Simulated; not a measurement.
# ZrAs, PBE: a self-consistent calculation at fixed positions

Program: an electronic-structure code (development build), plane waves with its own PAW datasets. The cell is a known structure type with other elements put in, then strained and with its atoms displaced. It was generated, and needn't be a real material.

## Input

Lengths are in Å, energies in eV and positions fractional. Keys for the starting density, mixing and convergence are left out.

```yaml
crystal:
  lattice:
    - [0.047756, 2.695374, 2.7731]
    - [2.772217, 0.024972, 2.795884]
    - [2.737215, 2.683156, 0.059974]
  atoms:
    - { symbol: Zr, position: [0.472129, 0.58335, 0.397097] }
    - { symbol: As, position: [0.993117, 0.003421, 0.006228] }
kpoints:
  mp_grid: { grid: [6, 6, 6], shift: [0.0, 0.5, 0.5] }
magnetization:
  spin_polarized: false
scf:
  occupations: { method: fermi_dirac }
  lower_state_search: "off"
hamiltonian:
  pseudopotentials: { kind: paw }
  xc: pbe
basis:
  ecutwfc: 420
```

## Result

- Free energy: -9041.3573 eV per cell, -4520.6787 eV per atom (its zero depends on the PAW datasets)
- Energy extrapolated to zero smearing: -9041.3336 eV per cell
- Valence electrons: 27
- k-points at the start of the run: 108
- Spin: not polarised

Electrons near each atom are the smooth valence density's integral over a sphere (radii in Å: Zr 1.40, As 1.40). The spheres may overlap, only waves up to 11 Å⁻¹ are summed, and the values aren't ionic charges.

| Atom | Electrons |
|---|---|
| Zr 1 | 10.19 |
| As 2 | 14.55 |

Long-wave Fourier components of the smooth valence density, as its integral over the cell times exp(-iG·r), in electrons:

| h k l | d, Å | Re | Im |
|---|---|---|---|
| 1 1 1 | 3.191 | 4.48 | -2.07 |
| 0 1 0 | 3.152 | 5.05 | 2.94 |
| 1 0 0 | 3.119 | 4.29 | -0.64 |
| 0 0 1 | 3.100 | 5.44 | -4.16 |
| 1 1 0 | 2.753 | 14.5 | -1.62 |
| 0 1 1 | 2.730 | 14.6 | 0.07 |
| 1 0 1 | 2.677 | 12.7 | 3.74 |
| 1 2 1 | 1.968 | 10.0 | -0.96 |
| 2 1 1 | 1.932 | 9.44 | 1.47 |
| 1 1 2 | 1.915 | 8.50 | 1.91 |
| 1 0 -1 | 1.910 | 9.39 | -0.74 |
| 1 -1 0 | 1.907 | 8.93 | 2.23 |
| 0 1 -1 | 1.906 | 7.91 | -2.47 |
| 2 2 1 | 1.676 | 3.71 | 0.07 |

This state isn't known to be the ground state.
